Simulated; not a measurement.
# Sb4Ce4Te4, r2SCAN: a self-consistent calculation at fixed positions

Program: an electronic-structure code (development build), plane waves with its own PAW datasets. The cell is strained, with displaced atoms. It was generated, and needn't be a real material.

## Input

Lengths are in Å, energies in eV and positions fractional. Keys for the starting density, mixing and convergence are left out.

```yaml
crystal:
  lattice:
    - [18.936015, -0.050475, -0.028672]
    - [-0.011537, 4.316793, -0.022939]
    - [-0.006575, -0.023013, 4.3987]
  atoms:
    - { symbol: Sb, position: [0.509647, 0.722329, 0.26471] }
    - { symbol: Sb, position: [5.9e-05, 0.243968, 0.694522] }
    - { symbol: Sb, position: [0.989374, 0.713282, 0.27028] }
    - { symbol: Sb, position: [0.497348, 0.258402, 0.759833] }
    - { symbol: Ce, position: [0.374279, 0.269312, 0.241485] }
    - { symbol: Ce, position: [0.138132, 0.758976, 0.819569] }
    - { symbol: Ce, position: [0.858398, 0.253411, 0.255439] }
    - { symbol: Ce, position: [0.642189, 0.742698, 0.795198] }
    - { symbol: Te, position: [0.179315, 0.235413, 0.295322] }
    - { symbol: Te, position: [0.319923, 0.719646, 0.79759] }
    - { symbol: Te, position: [0.688734, 0.218869, 0.234117] }
    - { symbol: Te, position: [0.810383, 0.764372, 0.736064] }
kpoints:
  mp_grid: { grid: [1, 4, 4], shift: [0.5, 0.0, 0.5] }
magnetization:
  spin_polarized: false
scf:
  occupations: { method: gaussian, width: 0.2845 }
  lower_state_search: standard
hamiltonian:
  pseudopotentials: { kind: paw }
  xc: r2scan
basis:
  ecutwfc: 500
```

## Result

- Free energy: -80349.2749 eV per cell, -6695.7729 eV per atom (its zero depends on the PAW datasets)
- Energy extrapolated to zero smearing: -80348.7691 eV per cell
- Valence electrons: 172
- k-points at the start of the run: 8
- Spin: not polarised

Electrons near each atom are the smooth valence density's integral over a sphere (radii in Å: Sb 1.40, Ce 1.40, Te 1.40). The spheres may overlap, only waves up to 11 Å⁻¹ are summed, and the values aren't ionic charges.

| Atom | Electrons |
|---|---|
| Sb 1 | 13.15 |
| Sb 2 | 13.15 |
| Sb 3 | 13.17 |
| Sb 4 | 13.16 |
| Ce 5 | 9.28 |
| Ce 6 | 9.24 |
| Ce 7 | 9.28 |
| Ce 8 | 9.29 |
| Te 9 | 14.24 |
| Te 10 | 14.23 |
| Te 11 | 14.28 |
| Te 12 | 14.26 |

Long-wave Fourier components of the smooth valence density, as the integral over the cell of the density times exp(-iG·r), in electrons:

| h k l | d, Å | Re | Im |
|---|---|---|---|
| 1 0 0 | 18.936 | -0.66 | 3.34 |
| 2 0 0 | 9.468 | 8.90 | 0.59 |
| 3 0 0 | 6.312 | -1.29 | -3.29 |
| 4 0 0 | 4.734 | 13.2 | 3.52 |
| 0 0 1 | 4.399 | -0.01 | -1.60 |
| 0 1 0 | 4.317 | -3.40 | -0.42 |
| 1 0 -1 | 4.287 | -10.1 | -0.28 |
| 1 0 1 | 4.282 | -6.87 | -2.55 |
| 1 -1 0 | 4.213 | 3.86 | 4.73 |
| 1 1 0 | 4.204 | 0.80 | 3.06 |
| 2 0 -1 | 3.994 | 1.80 | 0.61 |
| 2 0 1 | 3.984 | -14.6 | -2.32 |
| 2 -1 0 | 3.936 | 1.42 | -2.65 |
| 2 1 0 | 3.920 | -13.5 | -6.39 |

This state isn't known to be the ground state. Spin polarisation was switched off, and a magnetic state may lie much lower.
